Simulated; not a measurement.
# Ce2As2, PBE +U: a self-consistent calculation at fixed positions

Program: an electronic-structure code (development build), plane waves with its own PAW datasets. The cell is a known structure type with other elements put in, at an estimated volume. It was generated, and needn't be a real material.

## Input

Lengths are in Å, energies in eV and positions fractional. Keys for the starting density, mixing and convergence are left out.

```yaml
crystal:
  lattice:
    - [6.05809996, 3.02904998, 3.02904998]
    - [3.02904998, 6.05809996, 3.02904998]
    - [3.02904998, 3.02904998, 6.05809996]
  atoms:
    - { symbol: Ce, position: [0.0, 0.0, 0.0], spin: 1.0 }
    - { symbol: Ce, position: [0.5, 0.5, 0.5], spin: -1.0 }
    - { symbol: As, position: [0.25, 0.25, 0.25] }
    - { symbol: As, position: [0.75, 0.75, 0.75] }
kpoints:
  mp_grid: { grid: [5, 5, 5], shift: [0.0, 0.0, 0.0] }
magnetization:
  spin_polarized: true
scf:
  occupations: { method: fermi_dirac, width: 0.0137 }
hamiltonian:
  pseudopotentials: { kind: paw }
  xc: pbe
  hubbard:
    projectors: all-electron-ortho-atomic
    sites: [{ species: Ce, l: f, u_eff: 2.95 }]
basis:
  ecutwfc: 420
```

## Result

- Free energy: -22868.2109 eV per cell, -5717.0527 eV per atom (its zero depends on the PAW datasets)
- Energy extrapolated to zero smearing: -22868.2105 eV per cell
- Valence electrons: 54
- k-points at the start of the run: 19
- Spin: collinear
- Total spin moment of the cell: about 0.0 μB

Electrons near each atom are the smooth valence density's integral over a sphere (radii in Å: Ce 1.40, As 1.40). The spheres may overlap, only waves up to 11 Å⁻¹ are summed, and the values aren't ionic charges. The spin moments are the program's own, from other spheres that don't overlap.

| Atom | Electrons | Spin moment, μB |
|---|---|---|
| Ce 1 | 9.29 | 0.99 |
| Ce 2 | 9.29 | -0.99 |
| As 3 | 14.21 | 0.00 |
| As 4 | 14.21 | 0.00 |

Long-wave Fourier components of the smooth valence density, as its integral over the cell times exp(-iG·r), in electrons:

| h k l | d, Å | Re | Im |
|---|---|---|---|
| 0 1 1 | 3.498 | -10.8 | 0.00 |
| 1 1 0 | 3.498 | -10.8 | 0.00 |
| 1 0 1 | 3.498 | -10.8 | 0.00 |
| 2 2 2 | 3.498 | -10.8 | 0.00 |
| 1 1 2 | 3.029 | 29.7 | 0.00 |
| 1 2 1 | 3.029 | 29.7 | 0.00 |
| 2 1 1 | 3.029 | 29.7 | 0.00 |
| 1 0 -1 | 2.142 | 19.3 | 0.00 |
| 1 -1 0 | 2.142 | 19.3 | 0.00 |
| 2 3 3 | 2.142 | 19.4 | 0.00 |
| 0 1 -1 | 2.142 | 19.3 | 0.00 |
| 3 2 3 | 2.142 | 19.4 | 0.00 |
| 3 3 2 | 2.142 | 19.4 | 0.00 |
| 1 2 3 | 1.827 | -10.9 | 0.00 |

This state isn't known to be the ground state. An open f shell has many self-consistent states, and a run often ends in a higher one.
